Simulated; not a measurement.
# S4Ba2Rh2, PBE: a self-consistent calculation at fixed positions

Program: an electronic-structure code (development build), plane waves with its own PAW datasets. The cell is a known structure type with other elements put in, then strained and with its atoms displaced. It was generated, and needn't be a real material.

## Input

Lengths are in Å, energies in eV and positions fractional. Keys for the starting density, mixing and convergence are left out.

```yaml
crystal:
  lattice:
    - [4.436116, 0.044939, 0.011755]
    - [0.044939, 4.403836, 0.061238]
    - [0.023597, 0.122932, 9.135873]
  atoms:
    - { symbol: S, position: [0.743026, 0.251488, 0.496564] }
    - { symbol: S, position: [0.252902, 0.751908, 0.500184] }
    - { symbol: S, position: [0.244394, 0.258116, 0.15404] }
    - { symbol: S, position: [0.741171, 0.748293, 0.846425] }
    - { symbol: Ba, position: [0.249944, 0.257818, 0.800153] }
    - { symbol: Ba, position: [0.758129, 0.752601, 0.193092] }
    - { symbol: Rh, position: [0.243769, 0.246201, 0.414214] }
    - { symbol: Rh, position: [0.755229, 0.754857, 0.583988] }
kpoints:
  mp_grid: { grid: [4, 4, 2], shift: [0.0, 0.0, 0.5] }
magnetization:
  spin_polarized: false
scf:
  occupations: { method: fermi_dirac }
  lower_state_search: "off"
hamiltonian:
  pseudopotentials: { kind: paw }
  xc: pbe
basis:
  ecutwfc: 420
```

## Result

- Free energy: -28322.4433 eV per cell, -3540.3054 eV per atom (its zero depends on the PAW datasets)
- Energy extrapolated to zero smearing: -28322.3829 eV per cell
- Valence electrons: 78
- k-points at the start of the run: 16
- Spin: not polarised

Electrons near each atom are the smooth valence density's integral over a sphere (radii in Å: S 1.32, Ba 1.40, Rh 1.40). The spheres may overlap, only waves up to 11 Å⁻¹ are summed, and the values aren't ionic charges.

| Atom | Electrons |
|---|---|
| S 1 | 5.64 |
| S 2 | 5.64 |
| S 3 | 5.39 |
| S 4 | 5.38 |
| Ba 5 | 7.38 |
| Ba 6 | 7.38 |
| Rh 7 | 16.57 |
| Rh 8 | 16.54 |

Long-wave Fourier components of the smooth valence density, as its integral over the cell times exp(-iG·r), in electrons:

| h k l | d, Å | Re | Im |
|---|---|---|---|
| 0 0 1 | 9.133 | -26.6 | -0.15 |
| 0 0 2 | 4.567 | 9.23 | -0.07 |
| 1 0 0 | 4.435 | 0.94 | -0.01 |
| 0 1 0 | 4.402 | 0.28 | 0.01 |
| 0 1 1 | 4.008 | -10.6 | -0.01 |
| 1 0 1 | 3.997 | -10.1 | -0.44 |
| 1 0 -1 | 3.982 | 9.08 | 0.72 |
| 0 1 -1 | 3.924 | 8.95 | 0.30 |
| 0 1 2 | 3.213 | 19.5 | 0.34 |
| 1 0 2 | 3.189 | 18.7 | 0.12 |
| 1 0 -2 | 3.174 | -18.5 | 0.76 |
| 1 1 0 | 3.156 | -29.9 | 0.30 |
| 0 1 -2 | 3.127 | -18.1 | 0.52 |
| 1 -1 0 | 3.093 | 29.3 | 0.43 |

This state isn't known to be the ground state.
